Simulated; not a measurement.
# PrTe, a composed functional: a self-consistent calculation at fixed positions

Program: an electronic-structure code (development build), plane waves with its own PAW datasets. The cell matches entry 1538170 of the Crystallography Open Database, at 0.969 times its volume per atom.

## Input

Lengths are in Å, energies in eV and positions fractional. Keys for the starting density, mixing and convergence are left out.

```yaml
crystal:
  lattice:
    - [0.0, 3.12586688, 3.12586688]
    - [3.12586688, 0.0, 3.12586688]
    - [3.12586688, 3.12586688, 0.0]
  atoms:
    - { symbol: Pr, position: [0.0, 0.0, 0.0], spin: 1.4 }
    - { symbol: Te, position: [0.5, 0.5, 0.5] }
  symmetry: { detect: false, time_reversal: true }
kpoints:
  mp_grid: { grid: [3, 3, 3], shift: [0, 0, 0] }
magnetization:
  spin_polarized: true
scf:
  occupations: { method: fermi_dirac }
hamiltonian:
  pseudopotentials: { kind: paw }
  xc: { exchange: pbe, correlation: pbe, exx: { coeff: 0.331 } }
basis:
  ecutwfc: 420
```

## Result

The hybrid ran on the mesh above. Its free energy and density were then corrected to a 5×5×5 mesh, by adding the change that a PBE run showed between the two meshes.

- Free energy: -13925.2581 eV per cell, -6962.6291 eV per atom (its zero depends on the PAW datasets)
- Valence electrons: 29
- k-points at the start of the run: 14
- Spin: collinear
- Total spin moment of the cell: about 2.4 μB

Electrons near each atom are the smooth valence density's integral over a sphere (radii in Å: Pr 1.40, Te 1.40). The spheres may overlap, only waves up to 11 Å⁻¹ are summed, and the values aren't ionic charges. The spin moments are the program's own, from other spheres that don't overlap.

| Atom | Electrons | Spin moment, μB |
|---|---|---|
| Pr 1 | 10.36 | 2.20 |
| Te 2 | 14.32 | -0.01 |

Long-wave Fourier components of the smooth valence density, as its integral over the cell times exp(-iG·r), in electrons:

| h k l | d, Å | Re | Im |
|---|---|---|---|
| 0 0 1 | 3.609 | -3.95 | 0.00 |
| 0 1 0 | 3.609 | -3.94 | 0.00 |
| 1 0 0 | 3.609 | -3.95 | 0.00 |
| 1 1 1 | 3.609 | -3.95 | 0.00 |
| 0 1 1 | 3.126 | 15.6 | 0.00 |
| 1 0 1 | 3.126 | 15.6 | 0.00 |
| 1 1 0 | 3.126 | 15.6 | 0.00 |
| 0 1 -1 | 2.210 | 9.96 | 0.00 |
| 1 0 -1 | 2.210 | 9.96 | 0.00 |
| 1 1 2 | 2.210 | 9.96 | 0.00 |
| 1 2 1 | 2.210 | 9.96 | 0.00 |
| 1 -1 0 | 2.210 | 9.96 | 0.00 |
| 2 1 1 | 2.210 | 9.96 | 0.00 |
| 0 1 2 | 1.885 | -3.45 | 0.00 |

This state isn't known to be the ground state. An open f shell has many self-consistent states, and a run often ends in a higher one.
